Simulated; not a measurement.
# Ru4Tb2, PBE +U: a self-consistent calculation at fixed positions

Program: an electronic-structure code (development build), plane waves with its own PAW datasets. The cell is a known structure type with other elements put in, then strained and with its atoms displaced. It was generated, and needn't be a real material.

## Input

Lengths are in Å, energies in eV and positions fractional. Keys for the starting density, mixing and convergence are left out.

```yaml
crystal:
  lattice:
    - [5.326717, 0.076667, 0.056632]
    - [-2.596963, 4.525807, -5.3e-05]
    - [0.00217, -3.015999, 4.336209]
  atoms:
    - { symbol: Ru, position: [0.518535, 0.992583, 0.991972] }
    - { symbol: Ru, position: [0.994387, 0.509576, 0.990314] }
    - { symbol: Ru, position: [0.518662, 0.531392, 0.041789] }
    - { symbol: Ru, position: [0.514012, 0.018803, 0.499035] }
    - { symbol: Tb, position: [0.135541, 0.262472, 0.377897] }
    - { symbol: Tb, position: [0.87601, 0.763842, 0.633391] }
kpoints:
  mp_grid: { grid: [4, 5, 4], shift: [0.5, 0.5, 0.0] }
magnetization:
  spin_polarized: true
scf:
  occupations: { method: gaussian, width: 0.0311 }
hamiltonian:
  pseudopotentials: { kind: paw }
  xc: pbe
  hubbard:
    projectors: all-electron-ortho-atomic
    sites: [{ species: Tb, l: f, u_eff: 4.29 }]
basis:
  ecutwfc: 420
```

## Result

- Free energy: -43402.7800 eV per cell, -7233.7967 eV per atom (its zero depends on the PAW datasets)
- Energy extrapolated to zero smearing: -43402.7790 eV per cell
- Valence electrons: 102
- k-points at the start of the run: 40
- Spin: collinear
- Total spin moment of the cell: about 11.5 μB

Electrons near each atom are the smooth valence density's integral over a sphere (radii in Å: Ru 1.40, Tb 1.40). The spheres may overlap, only waves up to 11 Å⁻¹ are summed, and the values aren't ionic charges. The spin moments are the program's own, from other spheres that don't overlap.

| Atom | Electrons | Spin moment, μB |
|---|---|---|
| Ru 1 | 15.30 | -0.21 |
| Ru 2 | 15.28 | -0.19 |
| Ru 3 | 15.33 | -0.22 |
| Ru 4 | 15.31 | -0.20 |
| Tb 5 | 16.87 | 6.07 |
| Tb 6 | 16.88 | 6.05 |

Long-wave Fourier components of the smooth valence density, as its integral over the cell times exp(-iG·r), in electrons:

| h k l | d, Å | Re | Im |
|---|---|---|---|
| 1 0 0 | 4.421 | -4.81 | 3.75 |
| 0 0 1 | 4.354 | 4.27 | -1.20 |
| 0 1 -1 | 4.291 | -3.88 | 1.20 |
| 1 -1 0 | 4.274 | -3.46 | 2.42 |
| 0 1 0 | 3.761 | 0.25 | 2.12 |
| 1 -1 1 | 3.750 | -0.46 | -2.18 |
| 1 0 -1 | 3.749 | 1.52 | -1.13 |
| 1 0 1 | 2.705 | -20.3 | 5.46 |
| 1 1 -1 | 2.674 | 20.5 | -2.24 |
| 2 -1 0 | 2.662 | 20.3 | -3.47 |
| 0 1 -2 | 2.641 | -19.9 | -2.52 |
| 1 -1 -1 | 2.636 | -20.6 | 2.88 |
| 1 -2 1 | 2.609 | 20.0 | 6.17 |
| 1 1 0 | 2.300 | -27.4 | 1.43 |

This state isn't known to be the ground state. An open f shell has many self-consistent states, and a run often ends in a higher one.
